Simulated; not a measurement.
# Cu6S4K2, PBE: a self-consistent calculation at fixed positions

Program: an electronic-structure code (development build), plane waves with its own PAW datasets. The cell is a slab in vacuum. It was generated, and needn't be a real material.

## Input

Lengths are in Å, energies in eV and positions fractional. Keys for the starting density, mixing and convergence are left out.

```yaml
crystal:
  lattice:
    - [7.560452, 0.0, 0.0]
    - [-0.98858, -3.809781, 0.0]
    - [0.0, 0.0, 16.312952]
  atoms:
    - { symbol: Cu, position: [0.466876, 0.13157, 0.326123] }
    - { symbol: Cu, position: [0.114256, 0.089638, 0.255592] }
    - { symbol: S, position: [0.568108, 0.235402, 0.21459] }
    - { symbol: S, position: [0.033601, 0.969094, 0.388038] }
    - { symbol: Cu, position: [0.723012, 0.773165, 0.349076] }
    - { symbol: Cu, position: [0.887717, 0.408218, 0.263477] }
    - { symbol: K, position: [0.348219, 0.209328, 0.054116] }
    - { symbol: K, position: [0.834361, 0.867679, 0.101843] }
    - { symbol: Cu, position: [0.399766, 0.679998, 0.237849] }
    - { symbol: Cu, position: [0.207177, 0.559926, 0.365432] }
    - { symbol: S, position: [0.446464, 0.724594, 0.416983] }
    - { symbol: S, position: [0.130281, 0.534829, 0.170461] }
kpoints:
  mp_grid: { grid: [3, 5, 1], shift: [0.0, 0.5, 0.0] }
magnetization:
  spin_polarized: false
scf:
  occupations: { method: fermi_dirac }
hamiltonian:
  pseudopotentials: { kind: paw }
  xc: pbe
basis:
  ecutwfc: 420
```

## Result

- Free energy: -46436.5385 eV per cell, -3869.7115 eV per atom (its zero depends on the PAW datasets)
- Energy extrapolated to zero smearing: -46436.4750 eV per cell
- Valence electrons: 156
- k-points at the start of the run: 8
- Spin: not polarised

Electrons near each atom are the smooth valence density's integral over a sphere (radii in Å: Cu 1.40, S 1.32, K 1.40). The spheres may overlap, only waves up to 11 Å⁻¹ are summed, and the values aren't ionic charges.

| Atom | Electrons |
|---|---|
| Cu 1 | 19.23 |
| Cu 2 | 18.80 |
| S 3 | 5.70 |
| S 4 | 5.34 |
| Cu 5 | 18.43 |
| Cu 6 | 18.51 |
| K 7 | 7.83 |
| K 8 | 7.87 |
| Cu 9 | 18.90 |
| Cu 10 | 19.12 |
| S 11 | 5.68 |
| S 12 | 5.50 |

Long-wave Fourier components of the smooth valence density, as the integral over the cell of the density times exp(-iG·r), in electrons:

| h k l | d, Å | Re | Im |
|---|---|---|---|
| 0 0 1 | 16.313 | -23.3 | -128 |
| 0 0 2 | 8.156 | -68.4 | 41.9 |
| 1 0 0 | 7.318 | -4.75 | -18.2 |
| 1 0 1 | 6.677 | -9.52 | 3.44 |
| 1 0 -1 | 6.677 | 17.3 | 0.23 |
| 1 0 2 | 5.447 | -0.49 | -2.49 |
| 1 0 -2 | 5.447 | -6.68 | 13.2 |
| 0 0 3 | 5.438 | 45.8 | 20.7 |
| 1 0 3 | 4.365 | -5.52 | 5.11 |
| 1 0 -3 | 4.365 | -12.6 | -5.84 |
| 0 0 4 | 4.078 | 3.93 | -30.2 |
| 0 1 0 | 3.810 | -3.10 | 7.15 |
| 1 -1 0 | 3.792 | 1.92 | 12.8 |
| 0 1 1 | 3.710 | 8.53 | -7.26 |

This state isn't known to be the ground state.
